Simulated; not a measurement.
# I6Y2, PBE: a self-consistent calculation at fixed positions

Program: an electronic-structure code (development build), plane waves with its own PAW datasets. The cell is strained, with displaced atoms. It was generated, and needn't be a real material.

## Input

Lengths are in Å, energies in eV and positions fractional. Keys for the starting density, mixing and convergence are left out.

```yaml
crystal:
  lattice:
    - [7.61866, 0.004961, 9.6e-05]
    - [-3.805034, 6.58568, -0.006953]
    - [-3.807808, 2.186161, 7.087509]
  atoms:
    - { symbol: I, position: [0.070208, 0.582989, 0.23255] }
    - { symbol: I, position: [0.417474, 0.207913, 0.261321] }
    - { symbol: I, position: [0.742138, 0.94265, 0.23679] }
    - { symbol: I, position: [0.913214, 0.416699, 0.743643] }
    - { symbol: I, position: [0.589691, 0.766938, 0.746917] }
    - { symbol: I, position: [0.270077, 0.088526, 0.760041] }
    - { symbol: "Y", position: [0.180597, 0.816737, 0.508237] }
    - { symbol: "Y", position: [0.841332, 0.175449, 0.500334] }
kpoints:
  mp_grid: { grid: [3, 3, 3], shift: [0.5, 0.0, 0.5] }
magnetization:
  spin_polarized: false
scf:
  occupations: { method: fermi_dirac }
  lower_state_search: "off"
hamiltonian:
  pseudopotentials: { kind: paw }
  xc: pbe
basis:
  ecutwfc: 420
```

## Result

- Free energy: -52785.9822 eV per cell, -6598.2478 eV per atom (its zero depends on the PAW datasets)
- Energy extrapolated to zero smearing: -52785.9822 eV per cell
- Valence electrons: 124
- k-points at the start of the run: 14
- Spin: not polarised

Electrons near each atom are the smooth valence density's integral over a sphere (radii in Å: I 1.40, Y 1.40). The spheres may overlap, only waves up to 11 Å⁻¹ are summed, and the values aren't ionic charges.

| Atom | Electrons |
|---|---|
| I 1 | 15.11 |
| I 2 | 15.15 |
| I 3 | 15.10 |
| I 4 | 15.12 |
| I 5 | 15.14 |
| I 6 | 15.09 |
| Y 7 | 8.71 |
| Y 8 | 8.72 |

Long-wave Fourier components of the smooth valence density, as the integral over the cell of the density times exp(-iG·r), in electrons:

| h k l | d, Å | Re | Im |
|---|---|---|---|
| 0 0 1 | 7.090 | -16.4 | 0.58 |
| 1 0 0 | 6.301 | 6.45 | 1.46 |
| 0 1 0 | 6.297 | 13.8 | -2.03 |
| 1 -1 -1 | 6.294 | 10.0 | -4.07 |
| 1 0 -1 | 5.610 | -6.71 | 1.46 |
| 1 -1 0 | 5.606 | -18.0 | -0.92 |
| 0 1 1 | 5.595 | -7.91 | -1.73 |
| 0 1 -1 | 4.142 | -3.89 | 4.33 |
| 1 0 1 | 4.138 | -4.33 | -0.95 |
| 1 -1 -2 | 4.136 | -5.65 | -2.14 |
| 2 -1 -1 | 3.809 | -21.3 | -0.79 |
| 1 1 0 | 3.807 | -28.2 | -0.49 |
| 1 -2 -1 | 3.803 | -19.0 | -2.32 |
| 1 0 -2 | 3.577 | 4.20 | 2.46 |

This state isn't known to be the ground state.
